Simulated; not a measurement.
# Pb4Se4, PBE: a self-consistent calculation at fixed positions

Program: an electronic-structure code (development build), plane waves with its own PAW datasets. The cell is strained, with displaced atoms. It was generated, and needn't be a real material.

## Input

Lengths are in Å, energies in eV and positions fractional. Keys for the starting density, mixing and convergence are left out.

```yaml
crystal:
  lattice:
    - [-3.200682, 0.121778, 3.011525]
    - [3.270869, -6.398338, 2.838156]
    - [3.123545, 6.494569, 3.177944]
  atoms:
    - { symbol: Pb, position: [0.055344, 0.034145, 0.998995] }
    - { symbol: Pb, position: [0.048875, 0.488965, 0.500036] }
    - { symbol: Pb, position: [0.489067, 0.021512, 0.486292] }
    - { symbol: Pb, position: [0.526822, 0.504048, 0.052022] }
    - { symbol: Se, position: [0.062533, 0.271496, 0.758971] }
    - { symbol: Se, position: [0.951689, 0.738854, 0.23097] }
    - { symbol: Se, position: [0.535741, 0.275027, 0.262907] }
    - { symbol: Se, position: [0.403796, 0.721744, 0.759057] }
kpoints:
  mp_grid: { grid: [4, 3, 3], shift: [0.0, 0.0, 0.0] }
magnetization:
  spin_polarized: false
scf:
  occupations: { method: fermi_dirac, width: 0.0164 }
  lower_state_search: "off"
hamiltonian:
  pseudopotentials: { kind: paw }
  xc: pbe
basis:
  ecutwfc: 420
```

## Result

- Free energy: -69504.6690 eV per cell, -8688.0836 eV per atom (its zero depends on the PAW datasets)
- Energy extrapolated to zero smearing: -69504.6690 eV per cell
- Valence electrons: 120
- k-points at the start of the run: 19
- Spin: not polarised

Electrons near each atom are the smooth valence density's integral over a sphere (radii in Å: Pb 1.40, Se 1.40). The spheres may overlap, only waves up to 11 Å⁻¹ are summed, and the values aren't ionic charges.

| Atom | Electrons |
|---|---|
| Pb 1 | 11.83 |
| Pb 2 | 11.94 |
| Pb 3 | 11.81 |
| Pb 4 | 11.97 |
| Se 5 | 14.91 |
| Se 6 | 15.01 |
| Se 7 | 15.01 |
| Se 8 | 14.97 |

Long-wave Fourier components of the smooth valence density, as its integral over the cell times exp(-iG·r), in electrons:

| h k l | d, Å | Re | Im |
|---|---|---|---|
| 0 0 1 | 7.326 | 1.67 | -4.71 |
| 0 1 0 | 7.164 | -8.37 | -4.65 |
| 0 1 -1 | 6.438 | 0.12 | 1.47 |
| 1 0 0 | 4.382 | 0.21 | -11.1 |
| 0 1 1 | 4.381 | 0.36 | 4.09 |
| 0 1 -2 | 3.891 | 2.80 | -10.2 |
| 1 -1 0 | 3.881 | 0.75 | -2.16 |
| 0 2 -1 | 3.818 | -5.51 | -0.42 |
| 1 0 -1 | 3.794 | -15.9 | -4.02 |
| 1 0 1 | 3.728 | 21.4 | 6.38 |
| 1 -1 1 | 3.719 | -13.1 | -9.03 |
| 0 0 2 | 3.663 | -14.8 | -1.93 |
| 1 1 0 | 3.610 | 1.29 | -0.18 |
| 0 2 0 | 3.582 | -12.8 | -4.10 |

This state isn't known to be the ground state.
